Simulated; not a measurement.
# InNHo3, PBE: a self-consistent calculation at fixed positions

Program: an electronic-structure code (development build), plane waves with its own PAW datasets. The cell is strained, with displaced atoms. It was generated, and needn't be a real material.

## Input

Lengths are in Å, energies in eV and positions fractional. Keys for the starting density, mixing and convergence are left out.

```yaml
crystal:
  lattice:
    - [4.6805, 0.006068, 0.004329]
    - [0.006068, 4.75145, -0.041247]
    - [0.004329, -0.041247, 4.697443]
  atoms:
    - { symbol: In, position: [0.997833, 0.99163, 0.953838] }
    - { symbol: "N", position: [0.495914, 0.523238, 0.526499] }
    - { symbol: Ho, position: [0.512582, 0.539533, 0.990748] }
    - { symbol: Ho, position: [0.983645, 0.454826, 0.500361] }
    - { symbol: Ho, position: [0.474467, 0.98942, 0.541948] }
kpoints:
  mp_grid: { grid: [4, 4, 4], shift: [0.0, 0.0, 0.0] }
magnetization:
  spin_polarized: false
scf:
  occupations: { method: fermi_dirac }
  lower_state_search: "off"
hamiltonian:
  pseudopotentials: { kind: paw }
  xc: pbe
basis:
  ecutwfc: 420
```

## Result

- Free energy: -39936.4729 eV per cell, -7987.2946 eV per atom (its zero depends on the PAW datasets)
- Energy extrapolated to zero smearing: -39935.5473 eV per cell
- Valence electrons: 81
- k-points at the start of the run: 36
- Spin: not polarised

Electrons near each atom are the smooth valence density's integral over a sphere (radii in Å: In 1.40, N 1.02, Ho 1.40). The spheres may overlap, only waves up to 11 Å⁻¹ are summed, and the values aren't ionic charges.

| Atom | Electrons |
|---|---|
| In 1 | 11.66 |
| N 2 | 4.93 |
| Ho 3 | 19.16 |
| Ho 4 | 19.11 |
| Ho 5 | 19.17 |

Long-wave Fourier components of the smooth valence density, as the integral over the cell of the density times exp(-iG·r), in electrons:

| h k l | d, Å | Re | Im |
|---|---|---|---|
| 0 1 0 | 4.751 | -10.1 | 1.76 |
| 0 0 1 | 4.697 | -11.0 | 9.21 |
| 1 0 0 | 4.681 | -11.1 | 0.40 |
| 0 1 -1 | 3.370 | -1.81 | 1.90 |
| 1 1 0 | 3.339 | -1.82 | -13.3 |
| 1 -1 0 | 3.330 | -2.42 | 4.02 |
| 1 0 1 | 3.318 | -2.87 | -0.72 |
| 1 0 -1 | 3.312 | -3.92 | 4.87 |
| 0 1 1 | 3.311 | -3.14 | 11.2 |
| 1 1 -1 | 2.735 | 38.2 | 4.34 |
| 1 -1 1 | 2.734 | 40.8 | 0.10 |
| 1 1 1 | 2.707 | 39.8 | 4.22 |
| 1 -1 -1 | 2.699 | 40.1 | 0.29 |
| 0 2 0 | 2.375 | 39.1 | 1.98 |

This state isn't known to be the ground state. Spin polarisation was switched off, and a magnetic state may lie much lower.
